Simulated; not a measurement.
# Au3Ta2Se8K2, a composed functional: a self-consistent calculation at fixed positions

Program: an electronic-structure code (development build), plane waves with its own PAW datasets. The cell is a crystal's, with a point defect. It was generated, and needn't be a real material.

## Input

Lengths are in Å, energies in eV and positions fractional. Keys for the starting density, mixing and convergence are left out.

```yaml
crystal:
  lattice:
    - [-7.626369, 0.017032, 0.107142]
    - [-0.078608, -0.182654, 5.815534]
    - [-0.060025, 9.325922, 2.60489]
  atoms:
    - { symbol: Au, position: [0.76952, 0.797222, 0.210392] }
    - { symbol: Au, position: [0.234071, 0.026762, 0.793629] }
    - { symbol: Ta, position: [0.766599, 0.293639, 0.23407] }
    - { symbol: Ta, position: [0.263665, 0.522452, 0.781653] }
    - { symbol: Se, position: [0.722891, 0.4139, 0.428551] }
    - { symbol: Se, position: [0.287201, 0.867748, 0.581319] }
    - { symbol: K, position: [0.777898, 0.819397, 0.621649] }
    - { symbol: K, position: [0.244454, 0.441667, 0.372028] }
    - { symbol: Se, position: [0.743174, 0.662918, 0.003847] }
    - { symbol: Se, position: [0.252255, 0.627072, 0.992649] }
    - { symbol: Au, position: [0.483454, 0.364982, 0.001622] }
    - { symbol: Se, position: [0.999481, 0.06735, 0.215156] }
    - { symbol: Se, position: [0.980703, 0.255191, 0.803678] }
    - { symbol: Se, position: [0.473609, 0.105152, 0.191284] }
    - { symbol: Se, position: [0.514448, 0.29058, 0.769185] }
kpoints:
  mp_grid: { grid: [3, 3, 2], shift: [0.0, 0.0, 0.5] }
magnetization:
  spin_polarized: false
scf:
  occupations: { method: fermi_dirac, width: 0.0267 }
  lower_state_search: "off"
hamiltonian:
  pseudopotentials: { kind: paw }
  xc: { exchange: r2scan, correlation: pbe }
basis:
  ecutwfc: 500
```

## Result

- Free energy: -106281.2323 eV per cell, -7085.4155 eV per atom (its zero depends on the PAW datasets)
- Energy extrapolated to zero smearing: -106281.2212 eV per cell
- Valence electrons: 229
- k-points at the start of the run: 9
- Spin: not polarised

Electrons near each atom are the smooth valence density's integral over a sphere (radii in Å: Au 1.40, Ta 1.40, Se 1.40, K 1.40). The spheres may overlap, only waves up to 11 Å⁻¹ are summed, and the values aren't ionic charges.

| Atom | Electrons |
|---|---|
| Au 1 | 18.07 |
| Au 2 | 18.09 |
| Ta 3 | 11.61 |
| Ta 4 | 11.52 |
| Se 5 | 15.40 |
| Se 6 | 15.21 |
| K 7 | 7.80 |
| K 8 | 7.79 |
| Se 9 | 15.17 |
| Se 10 | 15.52 |
| Au 11 | 18.58 |
| Se 12 | 15.44 |
| Se 13 | 15.14 |
| Se 14 | 15.63 |
| Se 15 | 15.37 |

Long-wave Fourier components of the smooth valence density, as its integral over the cell times exp(-iG·r), in electrons:

| h k l | d, Å | Re | Im |
|---|---|---|---|
| 0 0 1 | 9.403 | 38.4 | 0.93 |
| 1 0 0 | 7.624 | -18.2 | -1.03 |
| 1 0 1 | 5.939 | 39.9 | -7.45 |
| 1 0 -1 | 5.905 | -62.5 | -0.41 |
| 0 1 0 | 5.649 | -6.36 | -21.0 |
| 0 1 1 | 5.450 | -8.67 | -10.4 |
| 0 0 2 | 4.702 | -32.6 | -1.31 |
| 1 1 0 | 4.595 | 17.7 | -0.58 |
| 1 1 1 | 4.493 | 6.68 | 32.0 |
| 1 -1 0 | 4.485 | 17.8 | -26.6 |
| 0 1 -1 | 4.401 | -17.2 | 3.00 |
| 1 -1 -1 | 4.377 | 21.1 | 9.69 |
| 0 1 2 | 4.130 | -17.5 | 5.11 |
| 1 0 2 | 4.012 | -10.3 | 6.41 |

This state isn't known to be the ground state.
